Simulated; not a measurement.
# V2Pd4Si6, r2SCAN: a self-consistent calculation at fixed positions

Program: an electronic-structure code (development build), plane waves with its own PAW datasets. The cell is a known structure type with other elements put in, then strained and with its atoms displaced. It was generated, and needn't be a real material.

## Input

Lengths are in Å, energies in eV and positions fractional. Keys for the starting density, mixing and convergence are left out.

```yaml
crystal:
  lattice:
    - [3.507095, 0.000145, 0.00077]
    - [0.000382, 9.208745, -0.022974]
    - [0.001211, -0.013764, 5.511788]
  atoms:
    - { symbol: V, position: [0.991329, 0.612479, 0.995698] }
    - { symbol: V, position: [0.990324, 0.403848, 0.515286] }
    - { symbol: Pd, position: [0.503515, 0.036507, 0.005578] }
    - { symbol: Pd, position: [0.508334, 0.972054, 0.491411] }
    - { symbol: Pd, position: [0.001302, 0.292454, 0.006285] }
    - { symbol: Pd, position: [0.028234, 0.710701, 0.509694] }
    - { symbol: Si, position: [0.51627, 0.232038, 0.682495] }
    - { symbol: Si, position: [0.510299, 0.779215, 0.17453] }
    - { symbol: Si, position: [0.481396, 0.435164, 0.172435] }
    - { symbol: Si, position: [0.500271, 0.566678, 0.677985] }
    - { symbol: Si, position: [0.018152, 0.136252, 0.347151] }
    - { symbol: Si, position: [0.998605, 0.868108, 0.835551] }
kpoints:
  mp_grid: { grid: [5, 2, 3], shift: [0.0, 0.5, 0.5] }
magnetization:
  spin_polarized: false
scf:
  occupations: { method: fermi_dirac }
  lower_state_search: "off"
hamiltonian:
  pseudopotentials: { kind: paw }
  xc: r2scan
basis:
  ecutwfc: 500
```

## Result

- Free energy: -37616.7998 eV per cell, -3134.7333 eV per atom (its zero depends on the PAW datasets)
- Energy extrapolated to zero smearing: -37616.7195 eV per cell
- Valence electrons: 122
- k-points at the start of the run: 15
- Spin: not polarised

Electrons near each atom are the smooth valence density's integral over a sphere (radii in Å: V 1.40, Pd 1.40, Si 1.40). The spheres may overlap, only waves up to 11 Å⁻¹ are summed, and the values aren't ionic charges.

| Atom | Electrons |
|---|---|
| V 1 | 12.42 |
| V 2 | 12.40 |
| Pd 3 | 17.50 |
| Pd 4 | 17.53 |
| Pd 5 | 17.69 |
| Pd 6 | 17.69 |
| Si 7 | 3.50 |
| Si 8 | 3.51 |
| Si 9 | 3.59 |
| Si 10 | 3.74 |
| Si 11 | 3.54 |
| Si 12 | 3.56 |

Long-wave Fourier components of the smooth valence density, as its integral over the cell times exp(-iG·r), in electrons:

| h k l | d, Å | Re | Im |
|---|---|---|---|
| 0 1 0 | 9.209 | 4.59 | 0.13 |
| 0 0 1 | 5.512 | 0.13 | 0.55 |
| 0 1 -1 | 4.740 | 1.61 | -16.2 |
| 0 1 1 | 4.719 | -1.30 | -21.2 |
| 0 2 0 | 4.604 | 4.99 | -1.23 |
| 0 2 -1 | 3.542 | -2.48 | -11.2 |
| 0 2 1 | 3.525 | -1.69 | -13.2 |
| 1 0 0 | 3.507 | 15.3 | -0.44 |
| 1 1 0 | 3.277 | -38.9 | 1.96 |
| 1 -1 0 | 3.277 | -42.6 | -0.50 |
| 0 3 0 | 3.070 | 38.9 | -2.89 |
| 1 0 1 | 2.959 | -0.06 | 3.84 |
| 1 0 -1 | 2.958 | 0.24 | -0.75 |
| 1 -1 1 | 2.820 | 5.57 | 6.09 |

This state isn't known to be the ground state.
